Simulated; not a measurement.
# Ni2F4, PBE +U: a self-consistent calculation at fixed positions

Program: an electronic-structure code (development build), plane waves with its own PAW datasets. The cell is a known structure type with other elements put in, then strained and with its atoms displaced. It was generated, and needn't be a real material.

## Input

Lengths are in Å, energies in eV and positions fractional. Keys for the starting density, mixing and convergence are left out.

```yaml
crystal:
  lattice:
    - [4.41913, -0.039201, 0.007464]
    - [-0.038774, 4.4733, -0.007406]
    - [-0.365902, -0.002086, 3.340104]
  atoms:
    - { symbol: Ni, position: [0.998353, 0.007731, 0.009285], spin: 2.0 }
    - { symbol: Ni, position: [0.493171, 0.50373, 0.515837], spin: -2.0 }
    - { symbol: F, position: [0.291569, 0.302339, 0.035797] }
    - { symbol: F, position: [0.201848, 0.797897, 0.449317] }
    - { symbol: F, position: [0.695217, 0.700283, 0.954653] }
    - { symbol: F, position: [0.804315, 0.200955, 0.546081] }
kpoints:
  mp_grid: { grid: [4, 4, 5], shift: [0.5, 0.5, 0.0] }
magnetization:
  spin_polarized: true
scf:
  occupations: { method: fermi_dirac }
hamiltonian:
  pseudopotentials: { kind: paw }
  xc: pbe
  hubbard: { projectors: atomic, sites: [{ species: Ni, l: d, u_eff: 5.91 }] }
basis:
  ecutwfc: 420
```

## Result

- Free energy: -14909.2326 eV per cell, -2484.8721 eV per atom (its zero depends on the PAW datasets)
- Energy extrapolated to zero smearing: -14909.2326 eV per cell
- Valence electrons: 64
- k-points at the start of the run: 40
- Spin: collinear
- Total spin moment of the cell: about 0.0 μB

Electrons near each atom are the smooth valence density's integral over a sphere (radii in Å: Ni 1.38, F 0.96). The spheres may overlap, only waves up to 11 Å⁻¹ are summed, and the values aren't ionic charges. The spin moments are the program's own, from other spheres that don't overlap.

| Atom | Electrons | Spin moment, μB |
|---|---|---|
| Ni 1 | 17.94 | 1.67 |
| Ni 2 | 17.83 | -1.68 |
| F 3 | 6.78 | -0.01 |
| F 4 | 6.78 | 0.01 |
| F 5 | 6.78 | -0.02 |
| F 6 | 6.76 | 0.02 |

Long-wave Fourier components of the smooth valence density, as its integral over the cell times exp(-iG·r), in electrons:

| h k l | d, Å | Re | Im |
|---|---|---|---|
| 0 1 0 | 4.473 | -0.20 | -0.34 |
| 1 0 0 | 4.393 | 0.25 | -0.73 |
| 0 0 1 | 3.341 | 0.20 | 0.75 |
| 1 -1 0 | 3.162 | 29.4 | 2.48 |
| 1 1 0 | 3.107 | 29.2 | -0.73 |
| 1 0 -1 | 2.808 | 25.2 | 2.75 |
| 0 1 -1 | 2.681 | 18.8 | 1.18 |
| 0 1 1 | 2.672 | 19.6 | -3.03 |
| 1 0 1 | 2.532 | 13.5 | -1.63 |
| 1 -1 -1 | 2.388 | 18.2 | -0.73 |
| 1 1 -1 | 2.369 | -17.7 | -0.93 |
| 0 2 0 | 2.236 | 8.28 | -1.58 |
| 1 -1 1 | 2.215 | 13.9 | 1.03 |
| 2 0 0 | 2.197 | 8.29 | 0.87 |

This state isn't known to be the ground state.
